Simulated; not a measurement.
# Cr2O2Br2, r2SCAN: a self-consistent calculation at fixed positions

Program: an electronic-structure code (development build), plane waves with its own PAW datasets. The cell is strained, with displaced atoms. It was generated, and needn't be a real material.

## Input

Lengths are in Å, energies in eV and positions fractional. Keys for the starting density, mixing and convergence are left out.

```yaml
crystal:
  lattice:
    - [3.737384, -0.060563, 0.017486]
    - [-0.05067, 3.213103, -0.033698]
    - [0.037841, -0.087163, 8.443263]
  atoms:
    - { symbol: Cr, position: [0.232429, 0.234962, 0.105718] }
    - { symbol: Cr, position: [0.746973, 0.738523, 0.895973] }
    - { symbol: O, position: [0.241861, 0.76601, 0.967237] }
    - { symbol: O, position: [0.744549, 0.250352, 0.045748] }
    - { symbol: Br, position: [0.257444, 0.761736, 0.312552] }
    - { symbol: Br, position: [0.742149, 0.246592, 0.683414] }
kpoints:
  mp_grid: { grid: [5, 6, 2], shift: [0.5, 0.0, 0.0] }
magnetization:
  spin_polarized: true
scf:
  occupations: { method: fermi_dirac, width: 0.0469 }
hamiltonian:
  pseudopotentials: { kind: paw }
  xc: r2scan
basis:
  ecutwfc: 500
```

## Result

- Free energy: -13493.3249 eV per cell, -2248.8875 eV per atom (its zero depends on the PAW datasets)
- Energy extrapolated to zero smearing: -13493.3249 eV per cell
- Valence electrons: 54
- k-points at the start of the run: 32
- Spin: collinear
- Total spin moment of the cell: about 6.0 μB

Electrons near each atom are the smooth valence density's integral over a sphere (radii in Å: Cr 1.40, O 0.95, Br 1.40). The spheres may overlap, only waves up to 11 Å⁻¹ are summed, and the values aren't ionic charges. The spin moments are the program's own, from other spheres that don't overlap.

| Atom | Electrons | Spin moment, μB |
|---|---|---|
| Cr 1 | 14.15 | 2.33 |
| Cr 2 | 13.83 | 2.42 |
| O 3 | 5.84 | 0.03 |
| O 4 | 5.82 | 0.02 |
| Br 5 | 6.27 | 0.01 |
| Br 6 | 6.23 | 0.00 |

Long-wave Fourier components of the smooth valence density, as its integral over the cell times exp(-iG·r), in electrons:

| h k l | d, Å | Re | Im |
|---|---|---|---|
| 0 0 1 | 8.442 | 27.0 | -0.65 |
| 0 0 2 | 4.221 | 8.40 | -0.97 |
| 1 0 0 | 3.736 | 0.67 | 0.05 |
| 1 0 1 | 3.427 | -15.4 | -0.77 |
| 1 0 -1 | 3.405 | 17.2 | 0.65 |
| 0 1 0 | 3.211 | 0.99 | -0.01 |
| 0 1 -1 | 3.022 | 8.68 | 1.21 |
| 0 1 1 | 2.981 | -7.71 | -0.79 |
| 0 0 3 | 2.814 | 3.98 | -0.49 |
| 1 0 2 | 2.810 | -9.16 | -0.98 |
| 1 0 -2 | 2.785 | 10.1 | 0.88 |
| 0 1 -2 | 2.582 | 23.2 | 1.50 |
| 0 1 2 | 2.531 | -22.2 | -0.69 |
| 1 -1 0 | 2.474 | 4.79 | -1.16 |

This state isn't known to be the ground state.
